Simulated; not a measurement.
# Ge2NPd2, PBE0: a self-consistent calculation at fixed positions

Program: an electronic-structure code (development build), plane waves with its own PAW datasets. The cell is a known structure type with other elements put in, then strained and with its atoms displaced. It was generated, and needn't be a real material.

## Input

Lengths are in Å, energies in eV and positions fractional. Keys for the starting density, mixing and convergence are left out.

```yaml
crystal:
  lattice:
    - [0.013379, 3.828837, -0.004565]
    - [3.785498, 0.013379, 0.013819]
    - [1.883013, 1.926534, -4.537557]
  atoms:
    - { symbol: Ge, position: [0.391918, 0.380303, 0.242141] }
    - { symbol: Ge, position: [0.606786, 0.607426, 0.777715] }
    - { symbol: "N", position: [0.997826, 0.001298, 0.987174] }
    - { symbol: Pd, position: [0.758327, 0.257833, 0.482643] }
    - { symbol: Pd, position: [0.259449, 0.761569, 0.488615] }
kpoints:
  mp_grid: { grid: [3, 4, 3], shift: [0, 0, 0] }
magnetization:
  spin_polarized: false
scf:
  occupations: { method: fermi_dirac }
hamiltonian:
  pseudopotentials: { kind: paw }
  xc: pbe0
basis:
  ecutwfc: 420
```

## Result

The hybrid ran on the mesh above. Its free energy and density were then corrected to a 5×5×4 mesh, by adding the change that a PBE run showed between the two meshes.

- Free energy: -22918.2239 eV per cell, -4583.6448 eV per atom (its zero depends on the PAW datasets)
- Valence electrons: 69
- k-points at the start of the run: 19
- Spin: not polarised

Electrons near each atom are the smooth valence density's integral over a sphere (radii in Å: Ge 1.40, N 1.02, Pd 1.40). The spheres may overlap, only waves up to 11 Å⁻¹ are summed, and the values aren't ionic charges.

| Atom | Electrons |
|---|---|
| Ge 1 | 14.36 |
| Ge 2 | 13.79 |
| N 3 | 4.33 |
| Pd 4 | 18.07 |
| Pd 5 | 18.08 |

Long-wave Fourier components of the smooth valence density, as its integral over the cell times exp(-iG·r), in electrons:

| h k l | d, Å | Re | Im |
|---|---|---|---|
| 0 0 1 | 4.542 | -22.4 | -2.49 |
| 1 0 1 | 3.531 | -10.5 | 1.24 |
| 1 0 0 | 3.525 | -12.7 | -0.02 |
| 0 1 0 | 3.503 | -11.7 | -0.67 |
| 0 1 1 | 3.485 | -12.4 | 0.62 |
| 1 1 1 | 2.701 | -0.20 | 0.46 |
| 1 -1 0 | 2.682 | -0.15 | -0.68 |
| 1 0 2 | 2.378 | 12.0 | -0.87 |
| 0 1 -1 | 2.373 | 12.0 | 0.67 |
| 1 0 -1 | 2.372 | 11.2 | 0.43 |
| 0 1 2 | 2.356 | 13.2 | -0.32 |
| 1 1 0 | 2.325 | 23.5 | -1.97 |
| 1 1 2 | 2.318 | 21.1 | 1.49 |
| 1 -1 1 | 2.317 | 21.7 | 1.86 |

This state isn't known to be the ground state.
